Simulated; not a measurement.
# AgFeS2, PBE0: a self-consistent calculation at fixed positions

Program: an electronic-structure code (development build), plane waves with its own PAW datasets. The cell is a known structure type with other elements put in, at an estimated volume. It was generated, and needn't be a real material.

## Input

Lengths are in Å, energies in eV and positions fractional. Keys for the starting density, mixing and convergence are left out.

```yaml
crystal:
  lattice:
    - [3.458137, 0.0, 0.0]
    - [-1.729068, 2.994835, 0.0]
    - [0.0, 0.0, 6.758187]
  atoms:
    - { symbol: Ag, position: [0.3333, 0.6667, 0.545] }
    - { symbol: Fe, position: [0.0, 0.0, 0.0], spin: 4.0 }
    - { symbol: S, position: [0.3333, 0.6667, 0.186] }
    - { symbol: S, position: [0.6667, 0.3333, 0.814] }
kpoints:
  mp_grid: { grid: [6, 6, 3], shift: [0, 0, 0] }
magnetization:
  spin_polarized: true
scf:
  occupations: { method: fermi_dirac, width: 0.0251 }
hamiltonian:
  pseudopotentials: { kind: paw }
  xc: pbe0
basis:
  ecutwfc: 420
```

## Result

- Free energy: -13878.9857 eV per cell, -3469.7464 eV per atom (its zero depends on the PAW datasets)
- Energy extrapolated to zero smearing: -13878.9857 eV per cell
- Valence electrons: 47
- k-points at the start of the run: 34
- Spin: collinear
- Total spin moment of the cell: about 5.0 μB

Electrons near each atom are the smooth valence density's integral over a sphere (radii in Å: Ag 1.40, Fe 1.40, S 1.32). The spheres may overlap, only waves up to 11 Å⁻¹ are summed, and the values aren't ionic charges. The spin moments are the program's own, from other spheres that don't overlap.

| Atom | Electrons | Spin moment, μB |
|---|---|---|
| Ag 1 | 18.01 | 0.06 |
| Fe 2 | 15.52 | 3.92 |
| S 3 | 5.55 | 0.31 |
| S 4 | 5.57 | 0.26 |

Long-wave Fourier components of the smooth valence density, as the integral over the cell of the density times exp(-iG·r), in electrons:

| h k l | d, Å | Re | Im |
|---|---|---|---|
| 0 0 1 | 6.758 | 2.02 | 4.80 |
| 0 0 2 | 3.379 | 19.0 | -7.32 |
| 0 1 0 | 2.995 | 2.23 | 10.9 |
| 1 0 0 | 2.995 | 2.23 | -10.9 |
| 1 -1 0 | 2.995 | 2.22 | 10.9 |
| 0 1 1 | 2.738 | 16.1 | -11.5 |
| 0 1 -1 | 2.738 | 14.7 | -8.17 |
| 1 0 1 | 2.738 | 14.7 | 8.17 |
| 1 0 -1 | 2.738 | 16.1 | 11.5 |
| 1 -1 1 | 2.738 | 16.1 | -11.5 |
| 1 -1 -1 | 2.738 | 14.7 | -8.17 |
| 0 0 3 | 2.253 | 0.25 | 7.32 |
| 0 1 2 | 2.241 | 12.1 | 9.74 |
| 0 1 -2 | 2.241 | -0.21 | 4.53 |

This state isn't known to be the ground state. A hybrid can settle in a wrong state on a partly filled d or f shell, so these values are doubtful.
